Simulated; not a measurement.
# CuLaO2Rh3Lu3, r2SCAN +U: a self-consistent calculation at fixed positions

Program: an electronic-structure code (development build), plane waves with its own PAW datasets. The cell is a stack of two films. It was generated, and needn't be a real material.

## Input

Lengths are in Å, energies in eV and positions fractional. Keys for the starting density, mixing and convergence are left out.

```yaml
crystal:
  lattice:
    - [3.628134, 0.006736, 0.000897]
    - [-0.010182, -5.478545, 0.004066]
    - [0.002611, -0.007831, 10.536079]
  atoms:
    - { symbol: Cu, position: [0.692699, 0.026817, 0.182546], spin: 1.0 }
    - { symbol: La, position: [0.194334, 0.530313, 0.172882], spin: 0.0 }
    - { symbol: O, position: [0.692685, 0.303486, 0.253064], spin: 0.0 }
    - { symbol: O, position: [0.696829, 0.745062, 0.106337], spin: 0.0 }
    - { symbol: Rh, position: [0.174535, 0.956953, 0.503975], spin: -1.0 }
    - { symbol: Rh, position: [0.200374, 0.453588, 0.686785], spin: 1.0 }
    - { symbol: Rh, position: [0.180704, 0.945399, 0.872513], spin: -1.0 }
    - { symbol: Lu, position: [0.685287, 0.440818, 0.50102], spin: 0.0 }
    - { symbol: Lu, position: [0.707476, 0.952728, 0.684363], spin: 0.0 }
    - { symbol: Lu, position: [0.704641, 0.441608, 0.869347], spin: 0.0 }
kpoints:
  mp_grid: { grid: [5, 4, 2], shift: [0.0, 0.0, 0.5] }
magnetization:
  spin_polarized: true
scf:
  occupations: { method: gaussian, width: 0.0271 }
hamiltonian:
  pseudopotentials: { kind: paw }
  xc: r2scan
  hubbard:
    projectors: all-electron-ortho-atomic
    sites:
      - { species: Cu, l: d, u_eff: 2.93 }
      - { species: Rh, l: d, u_eff: 2.41 }
      - { species: O, l: p, u_eff: 2.49 }
basis:
  ecutwfc: 500
```

## Result

- Free energy: -77507.5279 eV per cell, -7750.7528 eV per atom (its zero depends on the PAW datasets)
- Energy extrapolated to zero smearing: -77507.5273 eV per cell
- Valence electrons: 168
- k-points at the start of the run: 20
- Spin: collinear
- Total spin moment of the cell: about -0.1 μB

Electrons near each atom are the smooth valence density's integral over a sphere (radii in Å: Cu 1.40, La 1.40, O 0.95, Rh 1.40, Lu 1.40). The spheres may overlap, only waves up to 11 Å⁻¹ are summed, and the values aren't ionic charges. The spin moments are the program's own, from other spheres that don't overlap.

| Atom | Electrons | Spin moment, μB |
|---|---|---|
| Cu 1 | 19.72 | 0.01 |
| La 2 | 8.35 | 0.01 |
| O 3 | 5.84 | 0.01 |
| O 4 | 5.82 | -0.01 |
| Rh 5 | 16.23 | 0.18 |
| Rh 6 | 16.44 | -0.03 |
| Rh 7 | 16.14 | -0.46 |
| Lu 8 | 22.82 | -0.01 |
| Lu 9 | 23.09 | 0.01 |
| Lu 10 | 22.86 | 0.05 |

Long-wave Fourier components of the smooth valence density, as its integral over the cell times exp(-iG·r), in electrons:

| h k l | d, Å | Re | Im |
|---|---|---|---|
| 0 0 1 | 10.536 | -11.8 | 31.8 |
| 0 1 0 | 5.479 | 1.94 | -5.76 |
| 0 0 2 | 5.268 | -10.8 | -15.6 |
| 0 1 1 | 4.864 | -0.54 | -0.74 |
| 0 1 -1 | 4.858 | 5.52 | 10.7 |
| 0 1 2 | 3.800 | -6.06 | -15.6 |
| 0 1 -2 | 3.795 | -22.7 | 21.0 |
| 1 0 0 | 3.628 | -10.2 | 38.8 |
| 0 0 3 | 3.512 | -47.2 | 16.2 |
| 1 0 1 | 3.431 | 5.41 | 7.88 |
| 1 0 -1 | 3.430 | -6.13 | -2.22 |
| 1 -1 0 | 3.030 | -5.90 | -13.1 |
| 1 1 0 | 3.020 | 18.9 | -1.20 |
| 1 0 2 | 2.989 | 12.0 | -4.27 |

This state isn't known to be the ground state.
